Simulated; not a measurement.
# PtRb2Br6, BLYP: a self-consistent calculation at fixed positions

Program: an electronic-structure code (development build), plane waves with its own PAW datasets. The cell is a known structure type with other elements put in, at an estimated volume. It was generated, and needn't be a real material.

## Input

Lengths are in Å, energies in eV and positions fractional. Keys for the starting density, mixing and convergence are left out.

```yaml
crystal:
  lattice:
    - [0.0, 5.101796, 5.101796]
    - [5.101796, 0.0, 5.101796]
    - [5.101796, 5.101796, 0.0]
  atoms:
    - { symbol: Pt, position: [0.0, 0.0, 0.0] }
    - { symbol: Rb, position: [0.25, 0.25, 0.25] }
    - { symbol: Rb, position: [0.75, 0.75, 0.75] }
    - { symbol: Br, position: [0.765, 0.235, 0.235] }
    - { symbol: Br, position: [0.235, 0.765, 0.235] }
    - { symbol: Br, position: [0.235, 0.765, 0.765] }
    - { symbol: Br, position: [0.765, 0.235, 0.765] }
    - { symbol: Br, position: [0.235, 0.235, 0.765] }
    - { symbol: Br, position: [0.765, 0.765, 0.235] }
kpoints:
  mp_grid: { grid: [3, 3, 3], shift: [0.0, 0.0, 0.0] }
magnetization:
  spin_polarized: false
scf:
  occupations: { method: fermi_dirac }
  lower_state_search: "off"
hamiltonian:
  pseudopotentials: { kind: paw }
  xc: blyp
basis:
  ecutwfc: 420
```

## Result

- Free energy: -35885.2969 eV per cell, -3987.2552 eV per atom (its zero depends on the PAW datasets)
- Energy extrapolated to zero smearing: -35885.2968 eV per cell
- Valence electrons: 78
- k-points at the start of the run: 4
- Spin: not polarised

Electrons near each atom are the smooth valence density's integral over a sphere (radii in Å: Pt 1.40, Rb 1.40, Br 1.40). The spheres may overlap, only waves up to 11 Å⁻¹ are summed, and the values aren't ionic charges.

| Atom | Electrons |
|---|---|
| Pt 1 | 17.33 |
| Rb 2 | 7.45 |
| Rb 3 | 7.45 |
| Br 4 | 6.18 |
| Br 5 | 6.18 |
| Br 6 | 6.18 |
| Br 7 | 6.18 |
| Br 8 | 6.18 |
| Br 9 | 6.18 |

Long-wave Fourier components of the smooth valence density, as its integral over the cell times exp(-iG·r), in electrons:

| h k l | d, Å | Re | Im |
|---|---|---|---|
| 0 0 1 | 5.891 | 18.6 | 0.00 |
| 0 1 0 | 5.891 | 18.6 | 0.00 |
| 1 0 0 | 5.891 | 18.6 | 0.00 |
| 1 1 1 | 5.891 | 18.6 | 0.00 |
| 0 1 1 | 5.102 | 12.1 | 0.00 |
| 1 0 1 | 5.102 | 12.1 | 0.00 |
| 1 1 0 | 5.102 | 12.1 | 0.00 |
| 0 1 -1 | 3.607 | 15.0 | 0.00 |
| 1 0 -1 | 3.607 | 15.0 | 0.00 |
| 1 1 2 | 3.607 | 15.0 | 0.00 |
| 1 2 1 | 3.607 | 15.0 | 0.00 |
| 1 -1 0 | 3.607 | 15.0 | 0.00 |
| 2 1 1 | 3.607 | 15.0 | 0.00 |
| 0 1 2 | 3.076 | 10.5 | 0.00 |

This state isn't known to be the ground state.
